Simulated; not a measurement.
# SbMn, a composed functional: a self-consistent calculation at fixed positions

Program: an electronic-structure code (development build), plane waves with its own PAW datasets. The cell is a known structure type with other elements put in, at an estimated volume. It was generated, and needn't be a real material.

## Input

Lengths are in Å, energies in eV and positions fractional. Keys for the starting density, mixing and convergence are left out.

```yaml
crystal:
  lattice:
    - [3.30003648, 0.0, 0.0]
    - [0.0, 3.30003648, 0.0]
    - [0.0, 0.0, 3.30003648]
  atoms:
    - { symbol: Sb, position: [0.5, 0.5, 0.5] }
    - { symbol: Mn, position: [0.0, 0.0, 0.0] }
kpoints:
  mp_grid: { grid: [5, 5, 5], shift: [0.0, 0.0, 0.0] }
magnetization:
  spin_polarized: false
scf:
  occupations: { method: gaussian, width: 0.0141 }
  lower_state_search: "off"
hamiltonian:
  pseudopotentials: { kind: paw }
  xc: { exchange: { b88: 0.12, rpw86: 0.88 }, correlation: pbe }
basis:
  ecutwfc: 420
```

## Result

- Free energy: -10450.9022 eV per cell, -5225.4511 eV per atom (its zero depends on the PAW datasets)
- Energy extrapolated to zero smearing: -10450.9011 eV per cell
- Valence electrons: 30
- k-points at the start of the run: 10
- Spin: not polarised

Electrons near each atom are the smooth valence density's integral over a sphere (radii in Å: Sb 1.40, Mn 1.40). The spheres may overlap, only waves up to 11 Å⁻¹ are summed, and the values aren't ionic charges.

| Atom | Electrons |
|---|---|
| Sb 1 | 13.14 |
| Mn 2 | 14.37 |

Long-wave Fourier components of the smooth valence density, as its integral over the cell times exp(-iG·r), in electrons:

| h k l | d, Å | Re | Im |
|---|---|---|---|
| 0 0 1 | 3.300 | 1.49 | 0.00 |
| 0 1 0 | 3.300 | 1.49 | 0.00 |
| 1 0 0 | 3.300 | 1.49 | 0.00 |
| 0 1 1 | 2.333 | 15.6 | 0.00 |
| 0 1 -1 | 2.333 | 15.6 | 0.00 |
| 1 0 1 | 2.333 | 15.6 | 0.00 |
| 1 0 -1 | 2.333 | 15.6 | 0.00 |
| 1 1 0 | 2.333 | 15.6 | 0.00 |
| 1 -1 0 | 2.333 | 15.6 | 0.00 |
| 1 1 1 | 1.905 | 1.62 | 0.00 |
| 1 1 -1 | 1.905 | 1.62 | 0.00 |
| 1 -1 1 | 1.905 | 1.62 | 0.00 |
| 1 -1 -1 | 1.905 | 1.62 | 0.00 |
| 0 0 2 | 1.650 | 10.5 | 0.00 |

This state isn't known to be the ground state.
